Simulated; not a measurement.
# OsCaBa2O6, PBE: a self-consistent calculation at fixed positions

Program: an electronic-structure code (development build), plane waves with its own PAW datasets. The cell is a known structure type with other elements put in, at an estimated volume. It was generated, and needn't be a real material.

## Input

Lengths are in Å, energies in eV and positions fractional. Keys for the starting density, mixing and convergence are left out.

```yaml
crystal:
  lattice:
    - [0.0, 4.21324523, 4.21324523]
    - [4.21324523, 0.0, 4.21324523]
    - [4.21324523, 4.21324523, 0.0]
  atoms:
    - { symbol: Os, position: [0.0, 0.0, 0.0], spin: 2.0 }
    - { symbol: Ca, position: [0.5, 0.5, 0.5] }
    - { symbol: Ba, position: [0.25, 0.25, 0.25] }
    - { symbol: Ba, position: [0.75, 0.75, 0.75] }
    - { symbol: O, position: [0.770575278, 0.229424722, 0.229424722] }
    - { symbol: O, position: [0.229424722, 0.770575278, 0.770575278] }
    - { symbol: O, position: [0.229424722, 0.770575278, 0.229424722] }
    - { symbol: O, position: [0.770575278, 0.229424722, 0.770575278] }
    - { symbol: O, position: [0.229424722, 0.229424722, 0.770575278] }
    - { symbol: O, position: [0.770575278, 0.770575278, 0.229424722] }
kpoints:
  mp_grid: { grid: [4, 4, 4], shift: [0.0, 0.0, 0.0] }
magnetization:
  spin_polarized: true
scf:
  occupations: { method: fermi_dirac, width: 0.0133 }
hamiltonian:
  pseudopotentials: { kind: paw }
  xc: pbe
basis:
  ecutwfc: 420
```

## Result

- Free energy: -28513.2140 eV per cell, -2851.3214 eV per atom (its zero depends on the PAW datasets)
- Energy extrapolated to zero smearing: -28513.2122 eV per cell
- Valence electrons: 82
- k-points at the start of the run: 8
- Spin: collinear
- Total spin moment of the cell: about 1.9 μB

Electrons near each atom are the smooth valence density's integral over a sphere (radii in Å: Os 1.40, Ca 1.40, Ba 1.40, O 0.95). The spheres may overlap, only waves up to 11 Å⁻¹ are summed, and the values aren't ionic charges. The spin moments are the program's own, from other spheres that don't overlap.

| Atom | Electrons | Spin moment, μB |
|---|---|---|
| Os 1 | 15.70 | 0.80 |
| Ca 2 | 8.78 | 0.01 |
| Ba 3 | 7.35 | 0.01 |
| Ba 4 | 7.35 | 0.01 |
| O 5 | 5.69 | 0.07 |
| O 6 | 5.69 | 0.07 |
| O 7 | 5.69 | 0.07 |
| O 8 | 5.69 | 0.07 |
| O 9 | 5.69 | 0.07 |
| O 10 | 5.69 | 0.07 |

Long-wave Fourier components of the smooth valence density, as its integral over the cell times exp(-iG·r), in electrons:

| h k l | d, Å | Re | Im |
|---|---|---|---|
| 0 0 1 | 4.865 | 8.88 | 0.00 |
| 0 1 0 | 4.865 | 8.88 | 0.00 |
| 1 0 0 | 4.865 | 8.88 | 0.00 |
| 1 1 1 | 4.865 | 8.88 | 0.00 |
| 0 1 1 | 4.213 | 18.5 | 0.00 |
| 1 0 1 | 4.213 | 18.5 | 0.00 |
| 1 1 0 | 4.213 | 18.5 | 0.00 |
| 0 1 -1 | 2.979 | 12.7 | 0.00 |
| 1 0 -1 | 2.979 | 12.7 | 0.00 |
| 1 1 2 | 2.979 | 12.7 | 0.00 |
| 1 2 1 | 2.979 | 12.7 | 0.00 |
| 1 -1 0 | 2.979 | 12.7 | 0.00 |
| 2 1 1 | 2.979 | 12.7 | 0.00 |
| 0 1 2 | 2.541 | 1.48 | 0.00 |

This state isn't known to be the ground state.
